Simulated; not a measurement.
# Cd5As3, PBE: a self-consistent calculation at fixed positions

Program: an electronic-structure code (development build), plane waves with its own PAW datasets. The cell is a known structure type with other elements put in, then strained and with its atoms displaced. It was generated, and needn't be a real material.

## Input

Lengths are in Å, energies in eV and positions fractional. Keys for the starting density, mixing and convergence are left out.

```yaml
crystal:
  lattice:
    - [2.183741, 3.785292, -0.051349]
    - [-2.200588, 3.795019, 0.067493]
    - [-0.293904, -2.503279, 11.007174]
  atoms:
    - { symbol: Cd, position: [0.539476, 0.481901, 0.500895] }
    - { symbol: Cd, position: [0.140145, 0.019161, 0.291332] }
    - { symbol: Cd, position: [0.812581, 0.946066, 0.73028] }
    - { symbol: Cd, position: [0.284191, 0.304525, 0.87252] }
    - { symbol: Cd, position: [0.731726, 0.691951, 0.095821] }
    - { symbol: As, position: [0.150908, 0.28227, 0.65211] }
    - { symbol: As, position: [0.807682, 0.755962, 0.341296] }
    - { symbol: As, position: [0.976306, 0.041149, 0.988462] }
kpoints:
  mp_grid: { grid: [5, 5, 2], shift: [0.5, 0.5, 0.5] }
magnetization:
  spin_polarized: false
scf:
  occupations: { method: fermi_dirac }
  lower_state_search: "off"
hamiltonian:
  pseudopotentials: { kind: paw }
  xc: pbe
basis:
  ecutwfc: 420
```

## Result

- Free energy: -55839.7591 eV per cell, -6979.9699 eV per atom (its zero depends on the PAW datasets)
- Energy extrapolated to zero smearing: -55839.7250 eV per cell
- Valence electrons: 145
- k-points at the start of the run: 25
- Spin: not polarised

Electrons near each atom are the smooth valence density's integral over a sphere (radii in Å: Cd 1.40, As 1.40). The spheres may overlap, only waves up to 11 Å⁻¹ are summed, and the values aren't ionic charges.

| Atom | Electrons |
|---|---|
| Cd 1 | 18.67 |
| Cd 2 | 18.86 |
| Cd 3 | 18.88 |
| Cd 4 | 18.88 |
| Cd 5 | 18.73 |
| As 6 | 14.25 |
| As 7 | 14.18 |
| As 8 | 14.09 |

Long-wave Fourier components of the smooth valence density, as its integral over the cell times exp(-iG·r), in electrons:

| h k l | d, Å | Re | Im |
|---|---|---|---|
| 0 0 1 | 11.000 | 0.91 | 4.24 |
| 0 0 2 | 5.500 | -5.71 | 6.81 |
| 0 1 0 | 3.795 | 13.1 | -1.33 |
| 1 1 -1 | 3.764 | 15.3 | 9.81 |
| 1 0 0 | 3.741 | 17.8 | 9.43 |
| 1 0 -1 | 3.726 | 2.70 | 3.05 |
| 1 1 0 | 3.697 | -11.8 | -0.07 |
| 0 0 3 | 3.667 | 19.5 | -3.76 |
| 0 1 -1 | 3.663 | -16.8 | 3.10 |
| 0 1 1 | 3.517 | 42.8 | -1.76 |
| 1 1 -2 | 3.439 | 33.2 | -14.6 |
| 1 0 1 | 3.383 | 22.3 | -1.14 |
| 1 0 -2 | 3.349 | -39.3 | 5.30 |
| 1 1 1 | 3.293 | -41.1 | -4.89 |

This state isn't known to be the ground state.
